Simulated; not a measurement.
# ClBi2O4Yb, a composed functional: a self-consistent calculation at fixed positions

Program: an electronic-structure code (development build), plane waves with its own PAW datasets. The cell matches entry 1526506 of the Crystallography Open Database, at 1.037 times its volume per atom.

## Input

Lengths are in Å, energies in eV and positions fractional. Keys for the starting density, mixing and convergence are left out.

```yaml
crystal:
  lattice:
    - [3.873327, 0.0, 0.0]
    - [0.0, 3.873327, 0.0]
    - [0.0, 0.0, 8.96297]
  atoms:
    - { symbol: Cl, position: [0.0, 0.0, 0.5] }
    - { symbol: Bi, position: [0.5, 0.5, 0.7194] }
    - { symbol: Bi, position: [0.5, 0.5, 0.2806] }
    - { symbol: O, position: [0.5, 0.0, 0.847] }
    - { symbol: O, position: [0.0, 0.5, 0.847] }
    - { symbol: O, position: [0.5, 0.0, 0.153] }
    - { symbol: O, position: [0.0, 0.5, 0.153] }
    - { symbol: Yb, position: [0.0, 0.0, 0.0] }
kpoints:
  mp_grid: { grid: [5, 5, 2], shift: [0.0, 0.0, 0.5] }
magnetization:
  spin_polarized: false
scf:
  occupations: { method: fermi_dirac, width: 0.0212 }
  lower_state_search: "off"
hamiltonian:
  pseudopotentials: { kind: paw }
  xc: { exchange: { rpbe: 0.65, pbe: 0.35 }, correlation: pbe }
basis:
  ecutwfc: 420
```

## Result

- Free energy: -41976.7475 eV per cell, -5247.0934 eV per atom (its zero depends on the PAW datasets)
- Energy extrapolated to zero smearing: -41976.7324 eV per cell
- Valence electrons: 85
- k-points at the start of the run: 6
- Spin: not polarised

Electrons near each atom are the smooth valence density's integral over a sphere (radii in Å: Cl 1.28, Bi 1.40, O 0.95, Yb 1.40). The spheres may overlap, only waves up to 11 Å⁻¹ are summed, and the values aren't ionic charges.

| Atom | Electrons |
|---|---|
| Cl 1 | 6.20 |
| Bi 2 | 12.71 |
| Bi 3 | 12.71 |
| O 4 | 5.68 |
| O 5 | 5.68 |
| O 6 | 5.68 |
| O 7 | 5.68 |
| Yb 8 | 22.03 |

Long-wave Fourier components of the smooth valence density, as its integral over the cell times exp(-iG·r), in electrons:

| h k l | d, Å | Re | Im |
|---|---|---|---|
| 0 0 1 | 8.963 | 24.3 | 0.00 |
| 0 0 2 | 4.481 | -2.42 | 0.00 |
| 0 1 0 | 3.873 | 3.85 | 0.00 |
| 1 0 0 | 3.873 | 3.85 | 0.00 |
| 0 1 1 | 3.555 | 17.2 | 0.00 |
| 0 1 -1 | 3.555 | 17.2 | 0.00 |
| 1 0 1 | 3.555 | 17.2 | 0.00 |
| 1 0 -1 | 3.555 | 17.2 | 0.00 |
| 0 0 3 | 2.988 | 3.91 | 0.00 |
| 0 1 2 | 2.930 | 33.7 | 0.00 |
| 0 1 -2 | 2.930 | 33.7 | 0.00 |
| 1 0 2 | 2.930 | 33.7 | 0.00 |
| 1 0 -2 | 2.930 | 33.7 | 0.00 |
| 1 1 0 | 2.739 | 15.7 | 0.00 |

This state isn't known to be the ground state.
